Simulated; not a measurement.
# EuN2, HSE06: a self-consistent calculation at fixed positions

Program: an electronic-structure code (development build), plane waves with its own PAW datasets. The cell is a known structure type with other elements put in, at an estimated volume. It was generated, and needn't be a real material.

## Input

Lengths are in Å, energies in eV and positions fractional. Keys for the starting density, mixing and convergence are left out.

```yaml
crystal:
  lattice:
    - [0.0, 2.788095, 2.788095]
    - [2.788095, 0.0, 2.788095]
    - [2.788095, 2.788095, 0.0]
  atoms:
    - { symbol: Eu, position: [0.0, 0.0, 0.0] }
    - { symbol: "N", position: [0.25, 0.25, 0.25] }
    - { symbol: "N", position: [0.75, 0.75, 0.75] }
kpoints:
  mp_grid: { grid: [3, 3, 3], shift: [0, 0, 0] }
magnetization:
  spin_polarized: false
scf:
  occupations: { method: cold, width: 0.1315 }
hamiltonian:
  pseudopotentials: { kind: paw }
  xc: hse06
basis:
  ecutwfc: 420
```

## Result

The hybrid ran on the mesh above. Its free energy and density were then corrected to a 6×6×6 mesh, by adding the change that a PBE run showed between the two meshes.

- Free energy: -9525.8888 eV per cell, -3175.2963 eV per atom (its zero depends on the PAW datasets)
- Valence electrons: 27
- Spin: not polarised

Electrons near each atom are the smooth valence density's integral over a sphere (radii in Å: Eu 1.40, N 1.02). The spheres may overlap, only waves up to 11 Å⁻¹ are summed, and the values aren't ionic charges.

| Atom | Electrons |
|---|---|
| Eu 1 | 14.78 |
| N 2 | 4.55 |
| N 3 | 4.55 |

Long-wave Fourier components of the smooth valence density, as its integral over the cell times exp(-iG·r), in electrons:

| h k l | d, Å | Re | Im |
|---|---|---|---|
| 0 0 1 | 3.219 | 10.1 | 0.00 |
| 0 1 0 | 3.219 | 10.1 | 0.00 |
| 1 0 0 | 3.219 | 10.1 | 0.00 |
| 1 1 1 | 3.219 | 10.1 | 0.00 |
| 0 1 1 | 2.788 | 2.55 | 0.00 |
| 1 0 1 | 2.788 | 2.58 | 0.00 |
| 1 1 0 | 2.788 | 2.55 | 0.00 |
| 1 2 1 | 1.972 | 9.50 | 0.00 |
| 2 1 1 | 1.972 | 9.45 | 0.00 |
| 0 1 -1 | 1.972 | 9.45 | 0.00 |
| 1 0 -1 | 1.972 | 9.46 | 0.00 |
| 1 1 2 | 1.972 | 9.45 | 0.00 |
| 1 -1 0 | 1.972 | 9.45 | 0.00 |
| 0 1 2 | 1.681 | 4.12 | 0.00 |

A later search on this cell and these settings reached a lower state, so the state above isn't the ground state.
